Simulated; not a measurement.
# UBr4O4K2, PBE: a self-consistent calculation at fixed positions

Program: an electronic-structure code (development build), plane waves with its own PAW datasets. The cell matches entry 4326618 of the Crystallography Open Database, at 1.037 times its volume per atom.

## Input

Lengths are in Å, energies in eV and positions fractional. Keys for the starting density, mixing and convergence are left out.

```yaml
crystal:
  lattice:
    - [6.83404605, 0.0, 0.0]
    - [-3.18753469, 6.12763695, 0.0]
    - [-1.26433647, -1.2567459, 7.4542566]
  atoms:
    - { symbol: U, position: [0.0, 0.0, 0.0] }
    - { symbol: Br, position: [0.17568, 0.39902, 0.85341] }
    - { symbol: Br, position: [0.82432, 0.60098, 0.14659] }
    - { symbol: Br, position: [0.2206, 0.24392, 0.35314] }
    - { symbol: Br, position: [0.7794, 0.75608, 0.64686] }
    - { symbol: O, position: [0.2485, 0.9784, 0.985] }
    - { symbol: O, position: [0.7515, 0.0216, 0.015] }
    - { symbol: O, position: [0.7212, 0.2034, 0.4348] }
    - { symbol: O, position: [0.2788, 0.7966, 0.5652] }
    - { symbol: K, position: [0.42962, 0.7726, 0.25175] }
    - { symbol: K, position: [0.57038, 0.2274, 0.74825] }
kpoints:
  mp_grid: { grid: [3, 3, 3], shift: [0.5, 0.0, 0.5] }
magnetization:
  spin_polarized: true
scf:
  occupations: { method: fermi_dirac }
hamiltonian:
  pseudopotentials: { kind: paw }
  xc: pbe
basis:
  ecutwfc: 420
```

## Result

- Free energy: -30571.6501 eV per cell, -2779.2409 eV per atom (its zero depends on the PAW datasets)
- Energy extrapolated to zero smearing: -30571.5806 eV per cell
- Valence electrons: 84
- k-points at the start of the run: 14
- Spin: collinear
- Total spin moment of the cell: about 3.9 μB

Electrons near each atom are the smooth valence density's integral over a sphere (radii in Å: U 1.40, Br 1.40, O 0.95, K 1.40). The spheres may overlap, only waves up to 11 Å⁻¹ are summed, and the values aren't ionic charges. The spin moments are the program's own, from other spheres that don't overlap.

| Atom | Electrons | Spin moment, μB |
|---|---|---|
| U 1 | 11.99 | 0.00 |
| Br 2 | 6.05 | 0.05 |
| Br 3 | 6.05 | 0.05 |
| Br 4 | 6.01 | 0.15 |
| Br 5 | 6.01 | 0.15 |
| O 6 | 5.81 | 0.01 |
| O 7 | 5.81 | 0.01 |
| O 8 | 5.12 | 1.63 |
| O 9 | 5.12 | 1.63 |
| K 10 | 7.81 | 0.00 |
| K 11 | 7.81 | 0.00 |

Long-wave Fourier components of the smooth valence density, as the integral over the cell of the density times exp(-iG·r), in electrons:

| h k l | d, Å | Re | Im |
|---|---|---|---|
| 0 0 1 | 7.454 | 12.5 | 0.00 |
| 0 1 0 | 6.042 | 18.3 | 0.00 |
| 1 0 0 | 5.911 | 2.44 | 0.00 |
| 1 -1 0 | 5.862 | 2.84 | 0.00 |
| 1 0 -1 | 5.233 | 15.0 | 0.00 |
| 0 1 -1 | 5.130 | 6.03 | 0.00 |
| 1 -1 -1 | 4.747 | 6.38 | 0.00 |
| 1 -1 1 | 4.481 | 18.4 | 0.00 |
| 0 1 1 | 4.353 | 17.3 | 0.00 |
| 1 0 1 | 4.199 | 10.4 | 0.00 |
| 0 0 2 | 3.727 | 7.47 | 0.00 |
| 1 0 -2 | 3.527 | 6.37 | 0.00 |
| 1 1 0 | 3.473 | 6.23 | 0.00 |
| 1 1 -1 | 3.462 | 12.6 | 0.00 |

This state isn't known to be the ground state. An open f shell has many self-consistent states, and a run often ends in a higher one.
